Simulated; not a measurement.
# LaBr2Co2, RPBE: a self-consistent calculation at fixed positions

Program: an electronic-structure code (development build), plane waves with its own PAW datasets. The cell is a known structure type with other elements put in, then strained and with its atoms displaced. It was generated, and needn't be a real material.

## Input

Lengths are in Å, energies in eV and positions fractional. Keys for the starting density, mixing and convergence are left out.

```yaml
crystal:
  lattice:
    - [0.01957, 4.382199, -0.025413]
    - [4.346193, 0.01957, 0.043384]
    - [2.127825, 2.233135, -5.456476]
  atoms:
    - { symbol: La, position: [0.97296, 0.009417, 0.028048] }
    - { symbol: Br, position: [0.355662, 0.355223, 0.25363] }
    - { symbol: Br, position: [0.632019, 0.635114, 0.739432] }
    - { symbol: Co, position: [0.731389, 0.271622, 0.524512] }
    - { symbol: Co, position: [0.274674, 0.778045, 0.490127] }
kpoints:
  mp_grid: { grid: [5, 5, 4], shift: [0.5, 0.5, 0.5] }
magnetization:
  spin_polarized: false
scf:
  occupations: { method: fermi_dirac }
  lower_state_search: "off"
hamiltonian:
  pseudopotentials: { kind: paw }
  xc: rpbe
basis:
  ecutwfc: 420
```

## Result

- Free energy: -22099.6364 eV per cell, -4419.9273 eV per atom (its zero depends on the PAW datasets)
- Energy extrapolated to zero smearing: -22099.5125 eV per cell
- Valence electrons: 59
- k-points at the start of the run: 50
- Spin: not polarised

Electrons near each atom are the smooth valence density's integral over a sphere (radii in Å: La 1.40, Br 1.40, Co 1.39). The spheres may overlap, only waves up to 11 Å⁻¹ are summed, and the values aren't ionic charges.

| Atom | Electrons |
|---|---|
| La 1 | 8.18 |
| Br 2 | 6.24 |
| Br 3 | 6.26 |
| Co 4 | 16.48 |
| Co 5 | 16.47 |

Long-wave Fourier components of the smooth valence density, as its integral over the cell times exp(-iG·r), in electrons:

| h k l | d, Å | Re | Im |
|---|---|---|---|
| 0 0 1 | 5.464 | -23.5 | 0.03 |
| 1 0 1 | 4.084 | 0.65 | -0.46 |
| 0 1 0 | 4.066 | 1.21 | -0.64 |
| 1 0 0 | 4.051 | -3.45 | 0.88 |
| 0 1 1 | 4.010 | 2.07 | -2.24 |
| 1 1 1 | 3.100 | -15.0 | 5.97 |
| 1 -1 0 | 3.071 | -15.3 | -2.51 |
| 0 1 -1 | 2.820 | 4.24 | 0.76 |
| 1 0 2 | 2.818 | 8.85 | -0.61 |
| 1 0 -1 | 2.785 | 12.9 | 1.37 |
| 0 1 2 | 2.764 | 1.73 | 0.00 |
| 0 0 2 | 2.732 | 21.7 | -3.52 |
| 1 -1 1 | 2.704 | 26.9 | 2.36 |
| 1 1 0 | 2.703 | 25.7 | -3.84 |

This state isn't known to be the ground state.
